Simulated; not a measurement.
# Cd4P6Cl2, r2SCAN: a self-consistent calculation at fixed positions

Program: an electronic-structure code (development build), plane waves with its own PAW datasets. The cell is strained, with displaced atoms. It was generated, and needn't be a real material.

## Input

Lengths are in Å, energies in eV and positions fractional. Keys for the starting density, mixing and convergence are left out.

```yaml
crystal:
  lattice:
    - [4.117094, 4.6217, 0.007655]
    - [3.985788, -4.505229, -0.007056]
    - [1.438703, 0.008538, -7.409984]
  atoms:
    - { symbol: Cd, position: [0.147202, 0.839923, 0.009196] }
    - { symbol: Cd, position: [0.846455, 0.146422, 0.502224] }
    - { symbol: Cd, position: [0.646355, 0.34195, 0.914607] }
    - { symbol: Cd, position: [0.354828, 0.634744, 0.419749] }
    - { symbol: P, position: [0.16608, 0.071816, 0.688334] }
    - { symbol: P, position: [0.052073, 0.158014, 0.180768] }
    - { symbol: P, position: [0.036192, 0.443198, 0.945972] }
    - { symbol: P, position: [0.443838, 0.037751, 0.45234] }
    - { symbol: P, position: [0.405214, 0.335237, 0.237925] }
    - { symbol: P, position: [0.306761, 0.406482, 0.748268] }
    - { symbol: Cl, position: [0.590783, 0.919876, 0.988584] }
    - { symbol: Cl, position: [0.900961, 0.592485, 0.511711] }
kpoints:
  mp_grid: { grid: [3, 3, 3], shift: [0.0, 0.0, 0.5] }
magnetization:
  spin_polarized: false
scf:
  occupations: { method: fermi_dirac, width: 0.0315 }
  lower_state_search: "off"
hamiltonian:
  pseudopotentials: { kind: paw }
  xc: r2scan
basis:
  ecutwfc: 500
```

## Result

- Free energy: -39799.7262 eV per cell, -3316.6438 eV per atom (its zero depends on the PAW datasets)
- Energy extrapolated to zero smearing: -39799.7262 eV per cell
- Valence electrons: 124
- k-points at the start of the run: 14
- Spin: not polarised

Electrons near each atom are the smooth valence density's integral over a sphere (radii in Å: Cd 1.40, P 1.39, Cl 1.28). The spheres may overlap, only waves up to 11 Å⁻¹ are summed, and the values aren't ionic charges.

| Atom | Electrons |
|---|---|
| Cd 1 | 18.76 |
| Cd 2 | 18.72 |
| Cd 3 | 18.78 |
| Cd 4 | 18.82 |
| P 5 | 4.59 |
| P 6 | 4.50 |
| P 7 | 4.75 |
| P 8 | 4.56 |
| P 9 | 4.53 |
| P 10 | 4.77 |
| Cl 11 | 6.23 |
| Cl 12 | 6.20 |

Long-wave Fourier components of the smooth valence density, as its integral over the cell times exp(-iG·r), in electrons:

| h k l | d, Å | Re | Im |
|---|---|---|---|
| 0 0 1 | 7.410 | 0.06 | 0.90 |
| 1 0 0 | 6.082 | 0.20 | -5.40 |
| 0 1 0 | 5.911 | -0.43 | -7.07 |
| 1 0 1 | 5.072 | -13.5 | -1.75 |
| 0 1 1 | 4.983 | 15.3 | 1.19 |
| 1 -1 0 | 4.562 | -18.5 | 1.29 |
| 1 0 -1 | 4.402 | 9.79 | -4.76 |
| 0 1 -1 | 4.328 | -8.06 | 4.31 |
| 1 1 0 | 3.976 | 47.4 | 3.62 |
| 1 -1 -1 | 3.890 | -16.0 | -41.3 |
| 1 -1 1 | 3.879 | 10.2 | -44.2 |
| 1 1 1 | 3.820 | 0.08 | -0.66 |
| 0 0 2 | 3.705 | 50.0 | 22.8 |
| 1 0 2 | 3.388 | 5.49 | -10.9 |

This state isn't known to be the ground state.
